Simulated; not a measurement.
# Pb2, HSE06: a self-consistent calculation at fixed positions

Program: an electronic-structure code (development build), plane waves with its own PAW datasets. The system is an isolated atom, molecule or cluster in a periodic box.

## Input

Lengths are in Å, energies in eV and positions fractional. Keys for the starting density, mixing and convergence are left out.

```yaml
crystal:
  lattice:
    - [9.815414, 0.0, 0.0]
    - [0.0, 9.815414, 0.0]
    - [0.0, 0.0, 9.815414]
  atoms:
    - { symbol: Pb, position: [0.5, 0.5, 0.366720512], spin: 2.0 }
    - { symbol: Pb, position: [0.5, 0.5, 0.633279488] }
kpoints:
  mp_grid: { grid: [1, 1, 1], shift: [0, 0, 0] }
magnetization:
  spin_polarized: true
scf:
  occupations: { method: fermi_dirac }
hamiltonian:
  pseudopotentials: { kind: paw }
  xc: hse06
basis:
  ecutwfc: 420
```

## Result

- Free energy: -23816.4174 eV per cell, -11908.2087 eV per atom (its zero depends on the PAW datasets)
- Valence electrons: 28
- k-points at the start of the run: 1
- Spin: collinear
- Total spin moment of the cell: about 2.0 μB

Electrons near each atom are the smooth valence density's integral over a sphere (radii in Å: Pb 1.40). The spheres may overlap, only waves up to 11 Å⁻¹ are summed, and the values aren't ionic charges. The spin moments are the program's own, from other spheres that don't overlap.

| Atom | Electrons | Spin moment, μB |
|---|---|---|
| Pb 1 | 12.03 | 0.17 |
| Pb 2 | 12.03 | 0.17 |

Long-wave Fourier components of the smooth valence density, as its integral over the cell times exp(-iG·r), in electrons:

| h k l | d, Å | Re | Im |
|---|---|---|---|
| 0 0 1 | 9.815 | -17.3 | 0.00 |
| 0 1 0 | 9.815 | -26.1 | 0.00 |
| 1 0 0 | 9.815 | -26.1 | 0.00 |
| 0 1 1 | 6.941 | 16.2 | 0.00 |
| 0 1 -1 | 6.941 | 16.2 | 0.00 |
| 1 0 1 | 6.941 | 16.2 | 0.00 |
| 1 0 -1 | 6.941 | 16.2 | 0.00 |
| 1 1 0 | 6.941 | 24.5 | 0.00 |
| 1 -1 0 | 6.941 | 24.5 | 0.00 |
| 1 1 1 | 5.667 | -15.2 | 0.00 |
| 1 1 -1 | 5.667 | -15.2 | 0.00 |
| 1 -1 1 | 5.667 | -15.2 | 0.00 |
| 1 -1 -1 | 5.667 | -15.2 | 0.00 |
| 0 0 2 | 4.908 | -2.14 | 0.00 |

This state isn't known to be the ground state.
